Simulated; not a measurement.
# Li2Ni4, PBE: a self-consistent calculation at fixed positions

Program: an electronic-structure code (development build), plane waves with its own PAW datasets. The cell is a known structure type with other elements put in, then strained and with its atoms displaced. It was generated, and needn't be a real material.

## Input

Lengths are in Å, energies in eV and positions fractional. Keys for the starting density, mixing and convergence are left out.

```yaml
crystal:
  lattice:
    - [0.002866, 3.397066, 3.444439]
    - [3.382352, 0.001629, 3.445676]
    - [3.387861, 3.403812, -0.00388]
  atoms:
    - { symbol: Li, position: [0.962239, 0.004873, 0.024607] }
    - { symbol: Li, position: [0.213973, 0.240887, 0.266494] }
    - { symbol: Ni, position: [0.647963, 0.606037, 0.615057] }
    - { symbol: Ni, position: [0.115412, 0.59954, 0.642977] }
    - { symbol: Ni, position: [0.61442, 0.623054, 0.1324] }
    - { symbol: Ni, position: [0.619178, 0.121289, 0.64213] }
kpoints:
  mp_grid: { grid: [5, 5, 5], shift: [0.5, 0.5, 0.0] }
magnetization:
  spin_polarized: false
scf:
  occupations: { method: fermi_dirac }
  lower_state_search: "off"
hamiltonian:
  pseudopotentials: { kind: paw }
  xc: pbe
basis:
  ecutwfc: 420
```

## Result

- Free energy: -23768.3338 eV per cell, -3961.3890 eV per atom (its zero depends on the PAW datasets)
- Energy extrapolated to zero smearing: -23768.2342 eV per cell
- Valence electrons: 78
- k-points at the start of the run: 63
- Spin: not polarised

Electrons near each atom are the smooth valence density's integral over a sphere (radii in Å: Li 1.40, Ni 1.38). The spheres may overlap, only waves up to 11 Å⁻¹ are summed, and the values aren't ionic charges.

| Atom | Electrons |
|---|---|
| Li 1 | 2.78 |
| Li 2 | 2.80 |
| Ni 3 | 17.75 |
| Ni 4 | 17.74 |
| Ni 5 | 17.73 |
| Ni 6 | 17.74 |

Long-wave Fourier components of the smooth valence density, as its integral over the cell times exp(-iG·r), in electrons:

| h k l | d, Å | Re | Im |
|---|---|---|---|
| 0 0 1 | 3.943 | -18.2 | 20.0 |
| 1 1 1 | 3.938 | -19.0 | -19.7 |
| 0 1 0 | 3.935 | -21.8 | 16.1 |
| 1 0 0 | 3.933 | -17.6 | 20.8 |
| 1 1 0 | 3.447 | -3.22 | -0.48 |
| 1 0 1 | 3.400 | -1.72 | -0.02 |
| 0 1 1 | 3.384 | 4.94 | -0.08 |
| 0 1 -1 | 2.422 | 2.90 | 2.12 |
| 2 1 1 | 2.419 | 3.26 | 1.44 |
| 1 0 -1 | 2.416 | 2.93 | -3.00 |
| 1 2 1 | 2.414 | 2.94 | 2.55 |
| 1 1 2 | 2.401 | 3.15 | -2.97 |
| 1 -1 0 | 2.395 | 2.78 | -0.74 |
| 1 1 -1 | 2.074 | 22.0 | -10.2 |

This state isn't known to be the ground state.
